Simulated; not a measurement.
# Ni2Sb2, PBE: a self-consistent calculation at fixed positions

Program: an electronic-structure code (development build), plane waves with its own PAW datasets. The cell is a known structure type with other elements put in, at an estimated volume. It was generated, and needn't be a real material.

## Input

Lengths are in Å, energies in eV and positions fractional. Keys for the starting density, mixing and convergence are left out.

```yaml
crystal:
  lattice:
    - [5.42057518, 2.71028759, 2.71028759]
    - [2.71028759, 5.42057518, 2.71028759]
    - [2.71028759, 2.71028759, 5.42057518]
  atoms:
    - { symbol: Ni, position: [0.0, 0.0, 0.0], spin: 3.0 }
    - { symbol: Ni, position: [0.5, 0.5, 0.5], spin: 3.0 }
    - { symbol: Sb, position: [0.25, 0.25, 0.25] }
    - { symbol: Sb, position: [0.75, 0.75, 0.75] }
kpoints:
  mp_grid: { grid: [6, 6, 6], shift: [0.0, 0.0, 0.0] }
magnetization:
  spin_polarized: true
scf:
  occupations: { method: fermi_dirac }
hamiltonian:
  pseudopotentials: { kind: paw }
  xc: pbe
basis:
  ecutwfc: 420
```

## Result

- Free energy: -24648.2529 eV per cell, -6162.0632 eV per atom (its zero depends on the PAW datasets)
- Energy extrapolated to zero smearing: -24648.1997 eV per cell
- Valence electrons: 66
- k-points at the start of the run: 32
- Spin: collinear, with every site's spin moment under 0.01 μB

Electrons near each atom are the smooth valence density's integral over a sphere (radii in Å: Ni 1.38, Sb 1.40). The spheres may overlap, only waves up to 11 Å⁻¹ are summed, and the values aren't ionic charges.

| Atom | Electrons |
|---|---|
| Ni 1 | 17.53 |
| Ni 2 | 17.53 |
| Sb 3 | 13.12 |
| Sb 4 | 13.12 |

Long-wave Fourier components of the smooth valence density, as its integral over the cell times exp(-iG·r), in electrons:

| h k l | d, Å | Re | Im |
|---|---|---|---|
| 0 1 1 | 3.130 | 9.49 | 0.00 |
| 1 1 0 | 3.130 | 9.49 | 0.00 |
| 1 0 1 | 3.130 | 9.49 | 0.00 |
| 2 2 2 | 3.130 | 9.48 | 0.00 |
| 1 2 1 | 2.710 | 41.9 | 0.00 |
| 1 1 2 | 2.710 | 41.9 | 0.00 |
| 2 1 1 | 2.710 | 41.9 | 0.00 |
| 1 0 -1 | 1.917 | 31.4 | 0.00 |
| 1 -1 0 | 1.917 | 31.4 | 0.00 |
| 0 1 -1 | 1.917 | 31.4 | 0.00 |
| 2 3 3 | 1.917 | 31.4 | 0.00 |
| 3 3 2 | 1.917 | 31.4 | 0.00 |
| 3 2 3 | 1.917 | 31.4 | 0.00 |
| 0 0 2 | 1.634 | 8.36 | 0.00 |

This state isn't known to be the ground state.
